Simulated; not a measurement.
# Rb2NbF6, a composed functional: a self-consistent calculation at fixed positions

Program: an electronic-structure code (development build), plane waves with its own PAW datasets. The cell is a known structure type with other elements put in, at an estimated volume. It was generated, and needn't be a real material.

## Input

Lengths are in Å, energies in eV and positions fractional. Keys for the starting density, mixing and convergence are left out.

```yaml
crystal:
  lattice:
    - [0.0, 4.30714406, 4.30714406]
    - [4.30714406, 0.0, 4.30714406]
    - [4.30714406, 4.30714406, 0.0]
  atoms:
    - { symbol: Rb, position: [0.25, 0.25, 0.25] }
    - { symbol: Rb, position: [0.75, 0.75, 0.75] }
    - { symbol: Nb, position: [0.0, 0.0, 0.0] }
    - { symbol: F, position: [0.795, 0.205, 0.205] }
    - { symbol: F, position: [0.205, 0.795, 0.205] }
    - { symbol: F, position: [0.205, 0.795, 0.795] }
    - { symbol: F, position: [0.795, 0.205, 0.795] }
    - { symbol: F, position: [0.205, 0.205, 0.795] }
    - { symbol: F, position: [0.795, 0.795, 0.205] }
kpoints:
  mp_grid: { grid: [4, 4, 4], shift: [0.0, 0.0, 0.0] }
magnetization:
  spin_polarized: false
scf:
  occupations: { method: fermi_dirac }
  lower_state_search: "off"
hamiltonian:
  pseudopotentials: { kind: paw }
  xc: { exchange: r2scan, correlation: pbe }
basis:
  ecutwfc: 500
```

## Result

- Free energy: -15983.7522 eV per cell, -1775.9725 eV per atom (its zero depends on the PAW datasets)
- Energy extrapolated to zero smearing: -15983.6270 eV per cell
- Valence electrons: 73
- k-points at the start of the run: 8
- Spin: not polarised

Electrons near each atom are the smooth valence density's integral over a sphere (radii in Å: Rb 1.40, Nb 1.40, F 0.96). The spheres may overlap, only waves up to 11 Å⁻¹ are summed, and the values aren't ionic charges.

| Atom | Electrons |
|---|---|
| Rb 1 | 7.46 |
| Rb 2 | 7.46 |
| Nb 3 | 14.74 |
| F 4 | 6.92 |
| F 5 | 6.92 |
| F 6 | 6.92 |
| F 7 | 6.92 |
| F 8 | 6.92 |
| F 9 | 6.92 |

Long-wave Fourier components of the smooth valence density, as its integral over the cell times exp(-iG·r), in electrons:

| h k l | d, Å | Re | Im |
|---|---|---|---|
| 0 0 1 | 4.973 | 20.6 | 0.00 |
| 0 1 0 | 4.973 | 20.6 | 0.00 |
| 1 0 0 | 4.973 | 20.6 | 0.00 |
| 1 1 1 | 4.973 | 20.6 | 0.00 |
| 0 1 1 | 4.307 | 11.9 | 0.00 |
| 1 0 1 | 4.307 | 11.9 | 0.00 |
| 1 1 0 | 4.307 | 11.9 | 0.00 |
| 0 1 -1 | 3.046 | 7.72 | 0.00 |
| 1 0 -1 | 3.046 | 7.72 | 0.00 |
| 1 1 2 | 3.046 | 7.72 | 0.00 |
| 1 -1 0 | 3.046 | 7.72 | 0.00 |
| 1 2 1 | 3.046 | 7.72 | 0.00 |
| 2 1 1 | 3.046 | 7.72 | 0.00 |
| 0 1 2 | 2.597 | 3.80 | 0.00 |

This state isn't known to be the ground state.
